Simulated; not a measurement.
# Cr4Pb2O6, PBE: a self-consistent calculation at fixed positions

Program: an electronic-structure code (development build), plane waves with its own PAW datasets. The cell is a known structure type with other elements put in, at an estimated volume. It was generated, and needn't be a real material.

## Input

Lengths are in Å, energies in eV and positions fractional. Keys for the starting density, mixing and convergence are left out.

```yaml
crystal:
  lattice:
    - [2.92871207, 5.07267611, 0.0]
    - [-2.92871207, 5.07267611, 0.0]
    - [-2.92871207, 1.69088936, 6.03682244]
  atoms:
    - { symbol: Cr, position: [0.0, 0.5, 0.0], spin: 3.0 }
    - { symbol: Cr, position: [0.5, 0.0, 0.0], spin: -3.0 }
    - { symbol: Cr, position: [0.5, 0.5, 0.0], spin: 3.0 }
    - { symbol: Cr, position: [0.0, 0.0, 0.0], spin: -3.0 }
    - { symbol: Pb, position: [0.1686, 0.6628, 0.5058] }
    - { symbol: Pb, position: [0.8314, 0.3372, 0.4942] }
    - { symbol: O, position: [0.1224, 0.7552, 0.8497] }
    - { symbol: O, position: [0.1224, 0.2727, 0.8497] }
    - { symbol: O, position: [0.6049, 0.2727, 0.8497] }
    - { symbol: O, position: [0.8776, 0.2448, 0.1503] }
    - { symbol: O, position: [0.3951, 0.7273, 0.1503] }
    - { symbol: O, position: [0.8776, 0.7273, 0.1503] }
kpoints:
  mp_grid: { grid: [4, 4, 3], shift: [0.0, 0.5, 0.5] }
magnetization:
  spin_polarized: true
scf:
  occupations: { method: fermi_dirac }
hamiltonian:
  pseudopotentials: { kind: paw }
  xc: pbe
basis:
  ecutwfc: 420
```

## Result

- Free energy: -40728.3695 eV per cell, -3394.0308 eV per atom (its zero depends on the PAW datasets)
- Energy extrapolated to zero smearing: -40728.2782 eV per cell
- Valence electrons: 120
- k-points at the start of the run: 24 (the crystal's symmetry wasn't imposed)
- Spin: collinear
- Total spin moment of the cell: about 0.3 μB

Electrons near each atom are the smooth valence density's integral over a sphere (radii in Å: Cr 1.40, Pb 1.40, O 0.95). The spheres may overlap, only waves up to 11 Å⁻¹ are summed, and the values aren't ionic charges. The spin moments are the program's own, from other spheres that don't overlap.

| Atom | Electrons | Spin moment, μB |
|---|---|---|
| Cr 1 | 14.33 | 2.24 |
| Cr 2 | 14.33 | -2.29 |
| Cr 3 | 14.33 | 2.24 |
| Cr 4 | 14.35 | -2.19 |
| Pb 5 | 11.85 | 0.01 |
| Pb 6 | 11.85 | 0.01 |
| O 7 | 5.78 | 0.00 |
| O 8 | 5.78 | 0.00 |
| O 9 | 5.78 | 0.00 |
| O 10 | 5.78 | 0.00 |
| O 11 | 5.78 | 0.00 |
| O 12 | 5.78 | 0.00 |

Long-wave Fourier components of the smooth valence density, as its integral over the cell times exp(-iG·r), in electrons:

| h k l | d, Å | Re | Im |
|---|---|---|---|
| 0 0 1 | 6.037 | 46.2 | 0.00 |
| 0 1 1 | 4.885 | 17.3 | 0.00 |
| 1 0 0 | 4.885 | 17.3 | 0.00 |
| 1 1 0 | 4.885 | 17.3 | 0.00 |
| 0 1 0 | 4.426 | -13.2 | 0.00 |
| 1 0 -1 | 4.426 | -13.2 | 0.00 |
| 1 1 1 | 4.426 | -13.2 | 0.00 |
| 1 1 -1 | 3.378 | 1.89 | 0.00 |
| 0 1 2 | 3.378 | 1.92 | 0.00 |
| 1 0 1 | 3.378 | 1.89 | 0.00 |
| 0 0 2 | 3.018 | 44.0 | 0.00 |
| 0 1 -1 | 2.948 | -0.29 | 0.00 |
| 1 0 -2 | 2.948 | -0.30 | 0.00 |
| 1 1 2 | 2.948 | -0.30 | 0.00 |

This state isn't known to be the ground state.
